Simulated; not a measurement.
# LaTiF6, r2SCAN: a self-consistent calculation at fixed positions

Program: an electronic-structure code (development build), plane waves with its own PAW datasets. The cell is a known structure type with other elements put in, at an estimated volume. It was generated, and needn't be a real material.

## Input

Lengths are in Å, energies in eV and positions fractional. Keys for the starting density, mixing and convergence are left out.

```yaml
crystal:
  lattice:
    - [3.57543712, 2.06428183, 2.24278102]
    - [-3.57543712, 2.06428183, 2.24278102]
    - [0.0, -4.12856365, 2.24278102]
  atoms:
    - { symbol: La, position: [0.5, 0.5, 0.5] }
    - { symbol: Ti, position: [0.0, 0.0, 0.0] }
    - { symbol: F, position: [0.276, 0.916, 0.276] }
    - { symbol: F, position: [0.276, 0.276, 0.916] }
    - { symbol: F, position: [0.916, 0.276, 0.276] }
    - { symbol: F, position: [0.724, 0.084, 0.724] }
    - { symbol: F, position: [0.084, 0.724, 0.724] }
    - { symbol: F, position: [0.724, 0.724, 0.084] }
kpoints:
  mp_grid: { grid: [4, 4, 4], shift: [0.5, 0.5, 0.5] }
magnetization:
  spin_polarized: true
scf:
  occupations: { method: cold, width: 0.0831 }
hamiltonian:
  pseudopotentials: { kind: paw }
  xc: r2scan
basis:
  ecutwfc: 500
```

## Result

- Free energy: -13640.8900 eV per cell, -1705.1112 eV per atom (its zero depends on the PAW datasets)
- Energy extrapolated to zero smearing: -13640.8900 eV per cell
- Valence electrons: 65
- k-points at the start of the run: 10
- Spin: collinear
- Total spin moment of the cell: about 1.0 μB

Electrons near each atom are the smooth valence density's integral over a sphere (radii in Å: La 1.40, Ti 1.40, F 0.96). The spheres may overlap, only waves up to 11 Å⁻¹ are summed, and the values aren't ionic charges. The spin moments are the program's own, from other spheres that don't overlap.

| Atom | Electrons | Spin moment, μB |
|---|---|---|
| La 1 | 7.95 | 0.17 |
| Ti 2 | 13.35 | 0.50 |
| F 3 | 6.81 | 0.01 |
| F 4 | 6.81 | 0.01 |
| F 5 | 6.81 | 0.01 |
| F 6 | 6.81 | 0.01 |
| F 7 | 6.81 | 0.01 |
| F 8 | 6.81 | 0.01 |

Long-wave Fourier components of the smooth valence density, as its integral over the cell times exp(-iG·r), in electrons:

| h k l | d, Å | Re | Im |
|---|---|---|---|
| 0 1 0 | 4.557 | 9.51 | 0.00 |
| 1 0 0 | 4.557 | 9.51 | 0.00 |
| 0 0 1 | 4.557 | 9.51 | 0.00 |
| 1 -1 0 | 3.575 | 9.94 | 0.00 |
| 0 1 -1 | 3.575 | 9.94 | 0.00 |
| 1 0 -1 | 3.575 | 9.94 | 0.00 |
| 0 1 1 | 2.956 | 8.41 | 0.00 |
| 1 0 1 | 2.956 | 8.41 | 0.00 |
| 1 1 0 | 2.956 | 8.41 | 0.00 |
| 1 1 -1 | 2.813 | 14.7 | 0.00 |
| 1 -1 1 | 2.813 | 14.7 | 0.00 |
| 1 -1 -1 | 2.813 | 14.7 | 0.00 |
| 0 2 0 | 2.278 | -4.91 | 0.00 |
| 2 0 0 | 2.278 | -4.91 | 0.00 |

This state isn't known to be the ground state.
